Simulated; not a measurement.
# Be8Ge2, a composed functional: a self-consistent calculation at fixed positions

Program: an electronic-structure code (development build), plane waves with its own PAW datasets. The cell is a known structure type with other elements put in, at an estimated volume. It was generated, and needn't be a real material.

## Input

Lengths are in Å, energies in eV and positions fractional. Keys for the starting density, mixing and convergence are left out.

```yaml
crystal:
  lattice:
    - [3.724411, 0.0, 0.0]
    - [0.0, 3.724411, 0.0]
    - [0.0, 0.0, 7.793737]
  atoms:
    - { symbol: Be, position: [0.0, 0.0, 0.0] }
    - { symbol: Be, position: [0.5, 0.5, 0.0] }
    - { symbol: Be, position: [0.0, 0.5, 0.481] }
    - { symbol: Be, position: [0.5, 0.0, 0.519] }
    - { symbol: Ge, position: [0.0, 0.5, 0.169] }
    - { symbol: Ge, position: [0.5, 0.0, 0.831] }
    - { symbol: Be, position: [0.0, 0.0, 0.304] }
    - { symbol: Be, position: [0.5, 0.5, 0.304] }
    - { symbol: Be, position: [0.5, 0.5, 0.696] }
    - { symbol: Be, position: [0.0, 0.0, 0.696] }
kpoints:
  mp_grid: { grid: [3, 3, 2], shift: [0, 0, 0] }
magnetization:
  spin_polarized: false
scf:
  occupations: { method: fermi_dirac, width: 0.0184 }
hamiltonian:
  pseudopotentials: { kind: paw }
  xc:
    exchange: pbe
    correlation: pbe
    exx: [{ coeff: 0.375, omega: 0.88 }, { coeff: 0.069 }]
basis:
  ecutwfc: 420
```

## Result

The hybrid ran on the mesh above. Its free energy and density were then corrected to a 5×5×3 mesh, by adding the change that a PBE run showed between the two meshes.

- Free energy: -9329.8277 eV per cell, -932.9828 eV per atom (its zero depends on the PAW datasets)
- Valence electrons: 44
- k-points at the start of the run: 6
- Spin: not polarised

Electrons near each atom are the smooth valence density's integral over a sphere (radii in Å: Be 1.31, Ge 1.40). The spheres may overlap, only waves up to 11 Å⁻¹ are summed, and the values aren't ionic charges.

| Atom | Electrons |
|---|---|
| Be 1 | 2.15 |
| Be 2 | 2.15 |
| Be 3 | 1.91 |
| Be 4 | 1.91 |
| Ge 5 | 13.77 |
| Ge 6 | 13.77 |
| Be 7 | 2.18 |
| Be 8 | 2.18 |
| Be 9 | 2.18 |
| Be 10 | 2.18 |

Long-wave Fourier components of the smooth valence density, as its integral over the cell times exp(-iG·r), in electrons:

| h k l | d, Å | Re | Im |
|---|---|---|---|
| 0 0 1 | 7.794 | 10.5 | 0.00 |
| 0 0 2 | 3.897 | -10.8 | 0.00 |
| 0 1 1 | 3.360 | 0.00 | 18.2 |
| 0 1 -1 | 3.360 | 0.00 | -18.2 |
| 1 0 1 | 3.360 | 0.00 | -18.2 |
| 1 0 -1 | 3.360 | 0.00 | 18.2 |
| 0 1 2 | 2.692 | 0.00 | 15.4 |
| 0 1 -2 | 2.692 | 0.00 | -15.4 |
| 1 0 2 | 2.692 | 0.00 | -15.4 |
| 1 0 -2 | 2.692 | 0.00 | 15.4 |
| 1 1 0 | 2.634 | -16.4 | 0.00 |
| 1 -1 0 | 2.634 | -16.4 | 0.00 |
| 0 0 3 | 2.598 | -16.6 | 0.00 |
| 1 1 1 | 2.495 | -7.67 | 0.00 |

This state isn't known to be the ground state.
